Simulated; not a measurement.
# K2F6YRb, Hartree-Fock: a self-consistent calculation at fixed positions

Program: an electronic-structure code (development build), plane waves with its own PAW datasets. The cell is a known structure type with other elements put in, at an estimated volume. It was generated, and needn't be a real material.

## Input

Lengths are in Å, energies in eV and positions fractional. Keys for the starting density, mixing and convergence are left out.

```yaml
crystal:
  lattice:
    - [0.0, 4.789238, 4.789238]
    - [4.789238, 0.0, 4.789238]
    - [4.789238, 4.789238, 0.0]
  atoms:
    - { symbol: K, position: [0.25, 0.25, 0.25] }
    - { symbol: K, position: [0.75, 0.75, 0.75] }
    - { symbol: F, position: [0.78, 0.22, 0.22] }
    - { symbol: F, position: [0.22, 0.78, 0.22] }
    - { symbol: F, position: [0.22, 0.78, 0.78] }
    - { symbol: F, position: [0.78, 0.22, 0.78] }
    - { symbol: F, position: [0.22, 0.22, 0.78] }
    - { symbol: F, position: [0.78, 0.78, 0.22] }
    - { symbol: "Y", position: [0.0, 0.0, 0.0] }
    - { symbol: Rb, position: [0.5, 0.5, 0.5] }
kpoints:
  mp_grid: { grid: [2, 2, 2], shift: [0, 0, 0] }
magnetization:
  spin_polarized: false
scf:
  occupations: { method: fermi_dirac, width: 0.0904 }
hamiltonian:
  pseudopotentials: { kind: paw }
  xc: hf
basis:
  ecutwfc: 420
```

## Result

The hybrid ran on the mesh above. Its free energy and density were then corrected to a 3×3×3 mesh, by adding the change that a PBE run showed between the two meshes.

- Free energy: -14891.3280 eV per cell, -1489.1328 eV per atom (its zero depends on the PAW datasets)
- Valence electrons: 80
- k-points at the start of the run: 3
- Spin: not polarised

Electrons near each atom are the smooth valence density's integral over a sphere (radii in Å: K 1.40, F 0.96, Y 1.40, Rb 1.40). The spheres may overlap, only waves up to 11 Å⁻¹ are summed, and the values aren't ionic charges.

| Atom | Electrons |
|---|---|
| K 1 | 7.75 |
| K 2 | 7.75 |
| F 3 | 6.85 |
| F 4 | 6.85 |
| F 5 | 6.85 |
| F 6 | 6.85 |
| F 7 | 6.85 |
| F 8 | 6.85 |
| Y 9 | 9.15 |
| Rb 10 | 7.49 |

Long-wave Fourier components of the smooth valence density, as its integral over the cell times exp(-iG·r), in electrons:

| h k l | d, Å | Re | Im |
|---|---|---|---|
| 0 0 1 | 5.530 | 8.89 | 0.00 |
| 0 1 0 | 5.530 | 8.89 | 0.00 |
| 1 0 0 | 5.530 | 8.89 | 0.00 |
| 1 1 1 | 5.530 | 8.89 | 0.00 |
| 0 1 1 | 4.789 | 14.7 | 0.00 |
| 1 0 1 | 4.789 | 14.7 | 0.00 |
| 1 1 0 | 4.789 | 14.7 | 0.00 |
| 0 1 -1 | 3.386 | 11.5 | 0.00 |
| 1 0 -1 | 3.386 | 11.5 | 0.00 |
| 1 1 2 | 3.386 | 11.5 | 0.00 |
| 1 -1 0 | 3.386 | 11.5 | 0.00 |
| 1 2 1 | 3.386 | 11.5 | 0.00 |
| 2 1 1 | 3.386 | 11.5 | 0.00 |
| 0 1 2 | 2.888 | -0.76 | 0.00 |

This state isn't known to be the ground state.
